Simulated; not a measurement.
# Mg6Pt2, PBE: a self-consistent calculation at fixed positions

Program: an electronic-structure code (development build), plane waves with its own PAW datasets. The cell matches entry 1523605 of the Crystallography Open Database, at 1.029 times its volume per atom.

## Input

Lengths are in Å, energies in eV and positions fractional. Keys for the starting density, mixing and convergence are left out.

```yaml
crystal:
  lattice:
    - [4.62038, 0.0, 0.0]
    - [-2.31019, 4.001369, 0.0]
    - [0.0, 0.0, 8.400875]
  atoms:
    - { symbol: Mg, position: [0.0, 0.0, 0.25] }
    - { symbol: Mg, position: [0.0, 0.0, 0.75] }
    - { symbol: Pt, position: [0.3333, 0.6667, 0.25] }
    - { symbol: Pt, position: [0.6666, 0.3333, 0.75] }
    - { symbol: Mg, position: [0.3333, 0.6667, 0.583] }
    - { symbol: Mg, position: [0.6666, 0.3333, 0.083] }
    - { symbol: Mg, position: [0.3333, 0.6667, 0.917] }
    - { symbol: Mg, position: [0.6667, 0.3334, 0.417] }
kpoints:
  mp_grid: { grid: [5, 5, 2], shift: [0.0, 0.0, 0.0] }
magnetization:
  spin_polarized: false
scf:
  occupations: { method: fermi_dirac }
  lower_state_search: "off"
hamiltonian:
  pseudopotentials: { kind: paw }
  xc: pbe
basis:
  ecutwfc: 420
```

## Result

- Free energy: -36593.4081 eV per cell, -4574.1760 eV per atom (its zero depends on the PAW datasets)
- Energy extrapolated to zero smearing: -36593.3449 eV per cell
- Valence electrons: 96
- k-points at the start of the run: 26
- Spin: not polarised

Electrons near each atom are the smooth valence density's integral over a sphere (radii in Å: Mg 1.40, Pt 1.40). The spheres may overlap, only waves up to 11 Å⁻¹ are summed, and the values aren't ionic charges.

| Atom | Electrons |
|---|---|
| Mg 1 | 9.12 |
| Mg 2 | 9.12 |
| Pt 3 | 17.00 |
| Pt 4 | 17.00 |
| Mg 5 | 8.99 |
| Mg 6 | 8.99 |
| Mg 7 | 8.99 |
| Mg 8 | 8.99 |

Long-wave Fourier components of the smooth valence density, as the integral over the cell of the density times exp(-iG·r), in electrons:

| h k l | d, Å | Re | Im |
|---|---|---|---|
| 0 0 2 | 4.200 | -27.7 | 0.00 |
| 0 1 0 | 4.001 | -13.5 | 0.00 |
| 1 0 0 | 4.001 | -13.5 | -0.01 |
| 1 -1 0 | 4.001 | -13.5 | -0.01 |
| 0 1 1 | 3.612 | 8.69 | 0.00 |
| 0 1 -1 | 3.612 | -8.69 | 0.00 |
| 1 0 1 | 3.612 | -8.69 | -0.01 |
| 1 0 -1 | 3.612 | 8.68 | 0.00 |
| 1 -1 1 | 3.612 | 8.69 | 0.00 |
| 1 -1 -1 | 3.612 | -8.69 | 0.00 |
| 0 1 2 | 2.897 | -10.5 | 0.00 |
| 0 1 -2 | 2.897 | -10.5 | 0.00 |
| 1 0 2 | 2.897 | -10.5 | 0.01 |
| 1 0 -2 | 2.897 | -10.5 | 0.00 |

This state isn't known to be the ground state.
